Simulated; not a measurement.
# Fe2Yb4S8, PBE: a self-consistent calculation at fixed positions

Program: an electronic-structure code (development build), plane waves with its own PAW datasets. The cell is strained, with displaced atoms. It was generated, and needn't be a real material.

## Input

Lengths are in Å, energies in eV and positions fractional. Keys for the starting density, mixing and convergence are left out.

```yaml
crystal:
  lattice:
    - [0.035978, 5.332374, 5.359737]
    - [5.404003, 0.026171, 5.369544]
    - [5.443347, 5.381525, -0.013173]
  atoms:
    - { symbol: Fe, position: [0.022602, 0.9914, 0.007635] }
    - { symbol: Fe, position: [0.260336, 0.27502, 0.253782] }
    - { symbol: Yb, position: [0.61787, 0.621446, 0.638829] }
    - { symbol: Yb, position: [0.102879, 0.61053, 0.636643] }
    - { symbol: Yb, position: [0.613345, 0.61857, 0.117277] }
    - { symbol: Yb, position: [0.642843, 0.09896, 0.654092] }
    - { symbol: S, position: [0.401748, 0.377783, 0.3644] }
    - { symbol: S, position: [0.376058, 0.874774, 0.876357] }
    - { symbol: S, position: [0.376621, 0.38406, 0.875119] }
    - { symbol: S, position: [0.87871, 0.410852, 0.850996] }
    - { symbol: S, position: [0.899107, 0.354542, 0.38419] }
    - { symbol: S, position: [0.907831, 0.863361, 0.865814] }
    - { symbol: S, position: [0.381831, 0.841987, 0.415372] }
    - { symbol: S, position: [0.856176, 0.897054, 0.379114] }
kpoints:
  mp_grid: { grid: [3, 3, 3], shift: [0.0, 0.0, 0.5] }
magnetization:
  spin_polarized: false
scf:
  occupations: { method: fermi_dirac }
  lower_state_search: "off"
hamiltonian:
  pseudopotentials: { kind: paw }
  xc: pbe
basis:
  ecutwfc: 420
```

## Result

- Free energy: -71370.5841 eV per cell, -5097.8989 eV per atom (its zero depends on the PAW datasets)
- Energy extrapolated to zero smearing: -71370.1189 eV per cell
- Valence electrons: 176
- k-points at the start of the run: 14
- Spin: not polarised

Electrons near each atom are the smooth valence density's integral over a sphere (radii in Å: Fe 1.40, Yb 1.40, S 1.32). The spheres may overlap, only waves up to 11 Å⁻¹ are summed, and the values aren't ionic charges.

| Atom | Electrons |
|---|---|
| Fe 1 | 15.43 |
| Fe 2 | 15.47 |
| Yb 3 | 22.24 |
| Yb 4 | 22.29 |
| Yb 5 | 22.17 |
| Yb 6 | 22.14 |
| S 7 | 5.50 |
| S 8 | 5.53 |
| S 9 | 5.39 |
| S 10 | 5.60 |
| S 11 | 5.33 |
| S 12 | 5.38 |
| S 13 | 5.34 |
| S 14 | 5.39 |

Long-wave Fourier components of the smooth valence density, as its integral over the cell times exp(-iG·r), in electrons:

| h k l | d, Å | Re | Im |
|---|---|---|---|
| 0 0 1 | 6.244 | -11.5 | 22.5 |
| 1 1 1 | 6.223 | -8.64 | -20.6 |
| 0 1 0 | 6.183 | -19.1 | 18.2 |
| 1 0 0 | 6.168 | -14.8 | 15.5 |
| 0 1 1 | 5.405 | -5.02 | 2.53 |
| 1 1 0 | 5.371 | -0.39 | 1.53 |
| 1 0 1 | 5.343 | -9.72 | -0.84 |
| 1 1 2 | 3.827 | 24.0 | -12.7 |
| 1 0 -1 | 3.811 | 25.2 | -4.19 |
| 1 2 1 | 3.809 | 23.4 | 1.88 |
| 0 1 -1 | 3.796 | 26.4 | -0.68 |
| 2 1 1 | 3.780 | 24.2 | -11.3 |
| 1 -1 0 | 3.774 | 25.6 | 4.63 |
| 0 1 2 | 3.269 | 38.2 | 37.8 |

This state isn't known to be the ground state.
